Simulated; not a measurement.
# Eu3Pt7B2, PBE: a self-consistent calculation at fixed positions

Program: an electronic-structure code (development build), plane waves with its own PAW datasets. The cell is strained, with displaced atoms. It was generated, and needn't be a real material.

## Input

Lengths are in Å, energies in eV and positions fractional. Keys for the starting density, mixing and convergence are left out.

```yaml
crystal:
  lattice:
    - [5.625425, 0.037927, 0.037233]
    - [-2.779867, 4.97377, -0.004864]
    - [-2.750542, 1.667124, 7.794991]
  atoms:
    - { symbol: Eu, position: [0.1433, 0.860042, 0.426025] }
    - { symbol: Eu, position: [0.8475, 0.13221, 0.574437] }
    - { symbol: Eu, position: [0.013944, 0.982858, 0.016719] }
    - { symbol: Pt, position: [0.591114, 0.454558, 0.211004] }
    - { symbol: Pt, position: [0.555186, 0.928983, 0.212061] }
    - { symbol: Pt, position: [0.083319, 0.417729, 0.195072] }
    - { symbol: Pt, position: [0.416644, 0.548956, 0.792151] }
    - { symbol: Pt, position: [0.91632, 0.564874, 0.811803] }
    - { symbol: Pt, position: [0.429076, 0.071327, 0.813349] }
    - { symbol: Pt, position: [0.473073, 0.512348, 0.486359] }
    - { symbol: B, position: [0.342586, 0.657518, 0.003314] }
    - { symbol: B, position: [0.670128, 0.337494, 0.012673] }
kpoints:
  mp_grid: { grid: [4, 4, 3], shift: [0.5, 0.0, 0.0] }
magnetization:
  spin_polarized: false
scf:
  occupations: { method: fermi_dirac }
  lower_state_search: "off"
hamiltonian:
  pseudopotentials: { kind: paw }
  xc: pbe
basis:
  ecutwfc: 420
```

## Result

- Free energy: -114262.0827 eV per cell, -9521.8402 eV per atom (its zero depends on the PAW datasets)
- Energy extrapolated to zero smearing: -114260.7550 eV per cell
- Valence electrons: 183
- k-points at the start of the run: 24
- Spin: not polarised

Electrons near each atom are the smooth valence density's integral over a sphere (radii in Å: Eu 1.40, Pt 1.40, B 1.15). The spheres may overlap, only waves up to 11 Å⁻¹ are summed, and the values aren't ionic charges.

| Atom | Electrons |
|---|---|
| Eu 1 | 14.73 |
| Eu 2 | 14.69 |
| Eu 3 | 14.76 |
| Pt 4 | 17.08 |
| Pt 5 | 17.03 |
| Pt 6 | 17.10 |
| Pt 7 | 17.01 |
| Pt 8 | 17.00 |
| Pt 9 | 16.98 |
| Pt 10 | 16.93 |
| B 11 | 2.86 |
| B 12 | 2.91 |

Long-wave Fourier components of the smooth valence density, as its integral over the cell times exp(-iG·r), in electrons:

| h k l | d, Å | Re | Im |
|---|---|---|---|
| 0 0 1 | 7.808 | 7.25 | -4.42 |
| 0 1 0 | 4.877 | -14.5 | 1.82 |
| 1 0 0 | 4.837 | -14.5 | -3.81 |
| 1 -1 -1 | 4.763 | -15.8 | -6.10 |
| 0 1 1 | 4.602 | 2.17 | -1.95 |
| 1 0 -1 | 4.520 | 3.43 | -0.33 |
| 1 -1 0 | 4.513 | 3.41 | 0.70 |
| 0 0 2 | 3.904 | -21.5 | 4.09 |
| 1 0 1 | 3.797 | 7.10 | 0.42 |
| 0 1 -1 | 3.789 | 1.27 | -0.39 |
| 1 -1 -2 | 3.730 | -4.89 | 1.48 |
| 0 1 2 | 3.426 | 6.46 | -0.78 |
| 1 -1 1 | 3.392 | 4.54 | -8.07 |
| 1 0 -2 | 3.372 | 7.00 | 3.21 |

This state isn't known to be the ground state.
